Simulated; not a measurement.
# Hg2La2Tl2Se6, r2SCAN with spin-orbit coupling: a self-consistent calculation at fixed positions

Program: an electronic-structure code (development build), plane waves with its own PAW datasets. The cell is a known structure type with other elements put in, at an estimated volume. It was generated, and needn't be a real material.

## Input

Lengths are in Å, energies in eV and positions fractional. Keys for the starting density, mixing and convergence are left out.

```yaml
crystal:
  lattice:
    - [4.22815, 0.0, 0.0]
    - [2.114075, -7.556466, 0.0]
    - [0.0, 0.0, -10.959252]
  atoms:
    - { symbol: Hg, position: [0.45581, 0.08838, 0.75] }
    - { symbol: Hg, position: [0.54419, 0.91162, 0.25] }
    - { symbol: La, position: [0.0, 0.0, 0.0] }
    - { symbol: La, position: [0.0, 0.0, 0.5] }
    - { symbol: Tl, position: [0.74254, 0.51492, 0.75] }
    - { symbol: Tl, position: [0.25746, 0.48508, 0.25] }
    - { symbol: Se, position: [0.37349, 0.25302, 0.9474] }
    - { symbol: Se, position: [0.62651, 0.74698, 0.4474] }
    - { symbol: Se, position: [0.62651, 0.74698, 0.0526] }
    - { symbol: Se, position: [0.37349, 0.25302, 0.5526] }
    - { symbol: Se, position: [0.06187, 0.87626, 0.75] }
    - { symbol: Se, position: [0.93813, 0.12374, 0.25] }
kpoints:
  mp_grid: { grid: [5, 3, 2], shift: [0.0, 0.5, 0.0] }
magnetization:
  noncollinear: true
  spin_orbit: true
scf:
  occupations: { method: fermi_dirac }
hamiltonian:
  pseudopotentials: { kind: paw_fr }
  xc: r2scan
basis:
  ecutwfc: 500
```

## Result

- Free energy: -95820.4479 eV per cell, -7985.0373 eV per atom (its zero depends on the PAW datasets)
- Energy extrapolated to zero smearing: -95820.4479 eV per cell
- Valence electrons: 184
- k-points at the start of the run: 16
- Spin: spinor wavefunctions, with every site's spin moment under 0.01 μB

Electrons near each atom are the smooth valence density's integral over a sphere (radii in Å: Hg 1.40, La 1.40, Tl 1.40, Se 1.40). The spheres may overlap, only waves up to 11 Å⁻¹ are summed, and the values aren't ionic charges.

| Atom | Electrons |
|---|---|
| Hg 1 | 18.82 |
| Hg 2 | 18.82 |
| La 3 | 8.24 |
| La 4 | 8.24 |
| Tl 5 | 11.10 |
| Tl 6 | 11.10 |
| Se 7 | 15.16 |
| Se 8 | 15.16 |
| Se 9 | 15.16 |
| Se 10 | 15.16 |
| Se 11 | 15.19 |
| Se 12 | 15.19 |

Long-wave Fourier components of the smooth valence density, as its integral over the cell times exp(-iG·r), in electrons:

| h k l | d, Å | Re | Im |
|---|---|---|---|
| 0 1 0 | 7.556 | 46.6 | 0.00 |
| 0 1 1 | 6.221 | 15.1 | 0.00 |
| 0 1 -1 | 6.221 | -15.1 | 0.00 |
| 0 0 2 | 5.480 | -22.9 | 0.00 |
| 0 1 2 | 4.436 | -14.8 | 0.00 |
| 0 1 -2 | 4.436 | -14.8 | 0.00 |
| 1 0 0 | 4.072 | -30.3 | 0.00 |
| 1 1 0 | 4.072 | -30.3 | 0.00 |
| 1 0 1 | 3.817 | 12.1 | 0.00 |
| 1 0 -1 | 3.817 | -12.1 | 0.00 |
| 1 1 1 | 3.817 | -12.1 | 0.00 |
| 1 1 -1 | 3.817 | 12.1 | 0.00 |
| 0 2 0 | 3.778 | -8.60 | 0.00 |
| 0 2 1 | 3.572 | 3.48 | 0.00 |

This state isn't known to be the ground state.
